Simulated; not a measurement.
# YbSe, a composed functional: a self-consistent calculation at fixed positions

Program: an electronic-structure code (development build), plane waves with its own PAW datasets. The cell matches entry 9008774 of the Crystallography Open Database, at 0.976 times its volume per atom.

## Input

Lengths are in Å, energies in eV and positions fractional. Keys for the starting density, mixing and convergence are left out.

```yaml
crystal:
  lattice:
    - [0.0, 2.90959169, 2.90959169]
    - [2.90959169, 0.0, 2.90959169]
    - [2.90959169, 2.90959169, 0.0]
  atoms:
    - { symbol: Yb, position: [0.0, 0.0, 0.0] }
    - { symbol: Se, position: [0.5, 0.5, 0.5] }
kpoints:
  mp_grid: { grid: [5, 5, 5], shift: [0.0, 0.0, 0.0] }
magnetization:
  spin_polarized: false
scf:
  occupations: { method: fermi_dirac }
  lower_state_search: "off"
hamiltonian:
  pseudopotentials: { kind: paw }
  xc: { exchange: rpw86, correlation: vwn5 }
basis:
  ecutwfc: 420
```

## Result

- Free energy: -19492.0067 eV per cell, -9746.0033 eV per atom (its zero depends on the PAW datasets)
- Energy extrapolated to zero smearing: -19491.9796 eV per cell
- Valence electrons: 40
- k-points at the start of the run: 10
- Spin: not polarised

Electrons near each atom are the smooth valence density's integral over a sphere (radii in Å: Yb 1.40, Se 1.40). The spheres may overlap, only waves up to 11 Å⁻¹ are summed, and the values aren't ionic charges.

| Atom | Electrons |
|---|---|
| Yb 1 | 22.07 |
| Se 2 | 15.24 |

Long-wave Fourier components of the smooth valence density, as its integral over the cell times exp(-iG·r), in electrons:

| h k l | d, Å | Re | Im |
|---|---|---|---|
| 0 0 1 | 3.360 | 5.75 | 0.00 |
| 0 1 0 | 3.360 | 5.75 | 0.00 |
| 1 0 0 | 3.360 | 5.75 | 0.00 |
| 1 1 1 | 3.360 | 5.75 | 0.00 |
| 0 1 1 | 2.910 | 27.0 | 0.00 |
| 1 0 1 | 2.910 | 27.0 | 0.00 |
| 1 1 0 | 2.910 | 27.0 | 0.00 |
| 0 1 -1 | 2.057 | 20.3 | 0.00 |
| 1 0 -1 | 2.057 | 20.3 | 0.00 |
| 1 1 2 | 2.057 | 20.3 | 0.00 |
| 1 -1 0 | 2.057 | 20.3 | 0.00 |
| 1 2 1 | 2.057 | 20.3 | 0.00 |
| 2 1 1 | 2.057 | 20.3 | 0.00 |
| 1 1 -1 | 1.754 | 3.50 | 0.00 |

This state isn't known to be the ground state.
